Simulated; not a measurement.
# CrCaF6, r2SCAN +U: a self-consistent calculation at fixed positions

Program: an electronic-structure code (development build), plane waves with its own PAW datasets. The cell is strained, with displaced atoms. It was generated, and needn't be a real material.

## Input

Lengths are in Å, energies in eV and positions fractional. Keys for the starting density, mixing and convergence are left out.

```yaml
crystal:
  lattice:
    - [2.72777, 4.714041, 0.012094]
    - [-2.672634, 4.682209, 0.000737]
    - [-0.008337, -3.125534, 4.750647]
  atoms:
    - { symbol: Cr, position: [0.001122, 0.989737, 7.0e-06] }
    - { symbol: Ca, position: [0.495741, 0.49956, 0.501702] }
    - { symbol: F, position: [0.216344, 0.630241, 0.770606] }
    - { symbol: F, position: [0.927719, 0.220673, 0.778463] }
    - { symbol: F, position: [0.637331, 0.910501, 0.773957] }
    - { symbol: F, position: [0.786384, 0.365484, 0.223144] }
    - { symbol: F, position: [0.068532, 0.778526, 0.225775] }
    - { symbol: F, position: [0.377508, 0.069156, 0.231288] }
kpoints:
  mp_grid: { grid: [4, 4, 4], shift: [0.5, 0.5, 0.0] }
magnetization:
  spin_polarized: true
scf:
  occupations: { method: fermi_dirac }
hamiltonian:
  pseudopotentials: { kind: paw }
  xc: r2scan
  hubbard:
    projectors: all-electron-ortho-atomic
    sites: [{ species: Cr, l: d, u_eff: 4.73 }]
basis:
  ecutwfc: 500
```

## Result

- Free energy: -10067.9799 eV per cell, -1258.4975 eV per atom (its zero depends on the PAW datasets)
- Energy extrapolated to zero smearing: -10067.9797 eV per cell
- Valence electrons: 66
- k-points at the start of the run: 32
- Spin: collinear
- Total spin moment of the cell: about 2.0 μB

Electrons near each atom are the smooth valence density's integral over a sphere (radii in Å: Cr 1.40, Ca 1.40, F 0.96). The spheres may overlap, only waves up to 11 Å⁻¹ are summed, and the values aren't ionic charges. The spin moments are the program's own, from other spheres that don't overlap.

| Atom | Electrons | Spin moment, μB |
|---|---|---|
| Cr 1 | 13.89 | 1.86 |
| Ca 2 | 8.40 | 0.00 |
| F 3 | 6.72 | -0.04 |
| F 4 | 6.71 | -0.05 |
| F 5 | 6.72 | -0.02 |
| F 6 | 6.71 | -0.05 |
| F 7 | 6.72 | -0.04 |
| F 8 | 6.71 | -0.03 |

Eigenvalues of the Hubbard occupation matrices (spin up; spin down):

- Cr 1 3d: 0.29 0.34 0.37 0.97 0.97; 0.09 0.10 0.13 0.25 0.26

Long-wave Fourier components of the smooth valence density, as its integral over the cell times exp(-iG·r), in electrons:

| h k l | d, Å | Re | Im |
|---|---|---|---|
| 0 0 1 | 4.755 | 9.56 | 0.06 |
| 1 0 0 | 4.476 | 9.27 | 0.26 |
| 1 1 -1 | 4.458 | 8.45 | -0.02 |
| 0 1 0 | 4.425 | 8.60 | 1.26 |
| 1 1 0 | 3.928 | 19.5 | 0.71 |
| 1 0 -1 | 3.919 | 20.3 | 0.43 |
| 0 1 -1 | 3.904 | 20.3 | 1.11 |
| 1 0 1 | 2.849 | 13.1 | 0.71 |
| 1 1 -2 | 2.837 | 12.7 | 1.07 |
| 0 1 1 | 2.829 | 12.0 | -0.07 |
| 2 1 -1 | 2.723 | -1.12 | 0.81 |
| 1 -1 0 | 2.700 | -0.73 | -0.01 |
| 1 2 -1 | 2.696 | -1.08 | 0.68 |
| 1 1 1 | 2.441 | 0.59 | 0.20 |

This state isn't known to be the ground state.
